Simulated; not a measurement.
# O8Ag4Ga4, a composed functional: a self-consistent calculation at fixed positions

Program: an electronic-structure code (development build), plane waves with its own PAW datasets. The cell is a slab in vacuum. It was generated, and needn't be a real material.

## Input

Lengths are in Å, energies in eV and positions fractional. Keys for the starting density, mixing and convergence are left out.

```yaml
crystal:
  lattice:
    - [3.071346, 0.0, 0.0]
    - [-1.61243, 12.682897, 0.0]
    - [0.0, 0.0, 21.62562484]
  atoms:
    - { symbol: O, position: [0.504002, 0.049546, 0.44132618] }
    - { symbol: O, position: [0.024971, 0.015322, 0.55552139] }
    - { symbol: O, position: [0.764177, 0.557614, 0.4311235] }
    - { symbol: O, position: [0.276375, 0.509033, 0.52636133] }
    - { symbol: O, position: [0.774098, 0.402276, 0.47873345] }
    - { symbol: O, position: [0.259917, 0.353217, 0.60694777] }
    - { symbol: O, position: [0.90378, 0.88517, 0.46181013] }
    - { symbol: O, position: [0.581326, 0.866949, 0.57345967] }
    - { symbol: Ag, position: [0.636684, 0.197148, 0.45364082] }
    - { symbol: Ag, position: [0.188231, 0.180458, 0.57712579] }
    - { symbol: Ag, position: [0.935447, 0.747129, 0.44683605] }
    - { symbol: Ag, position: [0.392851, 0.687554, 0.55749132] }
    - { symbol: Ga, position: [0.051315, 0.989593, 0.39305223] }
    - { symbol: Ga, position: [0.614916, 0.980192, 0.51607109] }
    - { symbol: Ga, position: [0.335636, 0.472426, 0.45348637] }
    - { symbol: Ga, position: [0.795243, 0.435424, 0.57240196] }
kpoints:
  mp_grid: { grid: [6, 2, 1], shift: [0.5, 0.5, 0.0] }
magnetization:
  spin_polarized: false
scf:
  occupations: { method: gaussian, width: 0.1356 }
  lower_state_search: "off"
hamiltonian:
  pseudopotentials: { kind: paw }
  xc:
    exchange: { pbe: { weight: 1.0, kappa: 0.944, mu: 0.245 } }
    correlation: lda
efield:
  axis: 3
  dipole_correction: true
basis:
  ecutwfc: 420
```

## Result

- Free energy: -50597.4039 eV per cell, -3162.3377 eV per atom (its zero depends on the PAW datasets)
- Energy extrapolated to zero smearing: -50597.3559 eV per cell
- Valence electrons: 176
- k-points at the start of the run: 6
- Spin: not polarised

Electrons near each atom are the smooth valence density's integral over a sphere (radii in Å: O 0.95, Ag 1.40, Ga 1.40). The spheres may overlap, only waves up to 11 Å⁻¹ are summed, and the values aren't ionic charges.

| Atom | Electrons |
|---|---|
| O 1 | 5.88 |
| O 2 | 5.91 |
| O 3 | 5.73 |
| O 4 | 5.89 |
| O 5 | 5.79 |
| O 6 | 5.61 |
| O 7 | 5.82 |
| O 8 | 5.43 |
| Ag 9 | 18.19 |
| Ag 10 | 17.95 |
| Ag 11 | 18.33 |
| Ag 12 | 17.85 |
| Ga 13 | 12.33 |
| Ga 14 | 14.16 |
| Ga 15 | 14.44 |
| Ga 16 | 12.41 |

Long-wave Fourier components of the smooth valence density, as the integral over the cell of the density times exp(-iG·r), in electrons:

| h k l | d, Å | Re | Im |
|---|---|---|---|
| 0 0 1 | 21.626 | -161 | 1.65 |
| 0 1 0 | 12.683 | 7.64 | -3.11 |
| 0 1 1 | 10.940 | 0.64 | -6.19 |
| 0 1 -1 | 10.940 | -12.5 | 9.59 |
| 0 0 2 | 10.813 | 121 | -2.54 |
| 0 1 2 | 8.228 | -8.19 | 13.3 |
| 0 1 -2 | 8.228 | 11.7 | -9.73 |
| 0 0 3 | 7.208 | -67.4 | 1.81 |
| 0 2 0 | 6.341 | 8.82 | -6.08 |
| 0 1 3 | 6.267 | 11.0 | -14.5 |
| 0 1 -3 | 6.267 | -6.02 | 3.46 |
| 0 2 1 | 6.085 | -8.95 | -1.91 |
| 0 2 -1 | 6.085 | -6.52 | 14.0 |
| 0 2 2 | 5.470 | 6.70 | 5.86 |

This state isn't known to be the ground state.
